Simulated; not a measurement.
# KSe2Cu2, a composed functional +U: a self-consistent calculation at fixed positions

Program: an electronic-structure code (development build), plane waves with its own PAW datasets. The cell is a known structure type with other elements put in, at an estimated volume. It was generated, and needn't be a real material.

## Input

Lengths are in Å, energies in eV and positions fractional. Keys for the starting density, mixing and convergence are left out.

```yaml
crystal:
  lattice:
    - [0.0, 4.015211, 0.0]
    - [4.015211, 0.0, 0.0]
    - [2.007605, 2.007605, -6.552297]
  atoms:
    - { symbol: K, position: [0.0, 0.0, 0.0] }
    - { symbol: Se, position: [0.3614, 0.3614, 0.2772] }
    - { symbol: Se, position: [0.6386, 0.6386, 0.7228] }
    - { symbol: Cu, position: [0.75, 0.25, 0.5] }
    - { symbol: Cu, position: [0.25, 0.75, 0.5] }
kpoints:
  mp_grid: { grid: [5, 5, 3], shift: [0.0, 0.0, 0.5] }
magnetization:
  spin_polarized: false
scf:
  occupations: { method: fermi_dirac }
  lower_state_search: "off"
hamiltonian:
  pseudopotentials: { kind: paw }
  xc: { exchange: slater, correlation: none }
  hubbard:
    projectors: all-electron-ortho-atomic
    sites: [{ species: Cu, l: d, u_eff: 4.4 }]
basis:
  ecutwfc: 420
```

## Result

- Free energy: -25027.6620 eV per cell, -5005.5324 eV per atom (its zero depends on the PAW datasets)
- Energy extrapolated to zero smearing: -25027.6237 eV per cell
- Valence electrons: 79
- k-points at the start of the run: 24
- Spin: not polarised

Electrons near each atom are the smooth valence density's integral over a sphere (radii in Å: K 1.40, Se 1.40, Cu 1.40). The spheres may overlap, only waves up to 11 Å⁻¹ are summed, and the values aren't ionic charges.

| Atom | Electrons |
|---|---|
| K 1 | 7.84 |
| Se 2 | 15.03 |
| Se 3 | 15.03 |
| Cu 4 | 18.55 |
| Cu 5 | 18.55 |

Eigenvalues of the Hubbard occupation matrices (for one spin):

- Cu 4 3d: 0.97 0.97 0.98 0.99 0.99
- Cu 5 3d: 0.97 0.97 0.98 0.99 0.99

Long-wave Fourier components of the smooth valence density, as its integral over the cell times exp(-iG·r), in electrons:

| h k l | d, Å | Re | Im |
|---|---|---|---|
| 0 0 1 | 6.552 | -32.9 | 0.00 |
| 0 1 0 | 3.839 | -9.99 | 0.00 |
| 1 0 0 | 3.839 | -9.99 | 0.00 |
| 0 1 1 | 3.839 | -9.99 | 0.00 |
| 1 0 1 | 3.839 | -9.99 | 0.00 |
| 0 0 2 | 3.276 | 14.0 | 0.00 |
| 0 1 2 | 2.956 | 23.4 | 0.00 |
| 0 1 -1 | 2.956 | 23.4 | 0.00 |
| 1 0 2 | 2.956 | 23.4 | 0.00 |
| 1 0 -1 | 2.956 | 23.4 | 0.00 |
| 1 1 1 | 2.839 | -2.70 | 0.00 |
| 1 -1 0 | 2.839 | -2.70 | 0.00 |
| 1 1 0 | 2.605 | 28.1 | 0.00 |
| 1 1 2 | 2.605 | 28.1 | 0.00 |

This state isn't known to be the ground state.
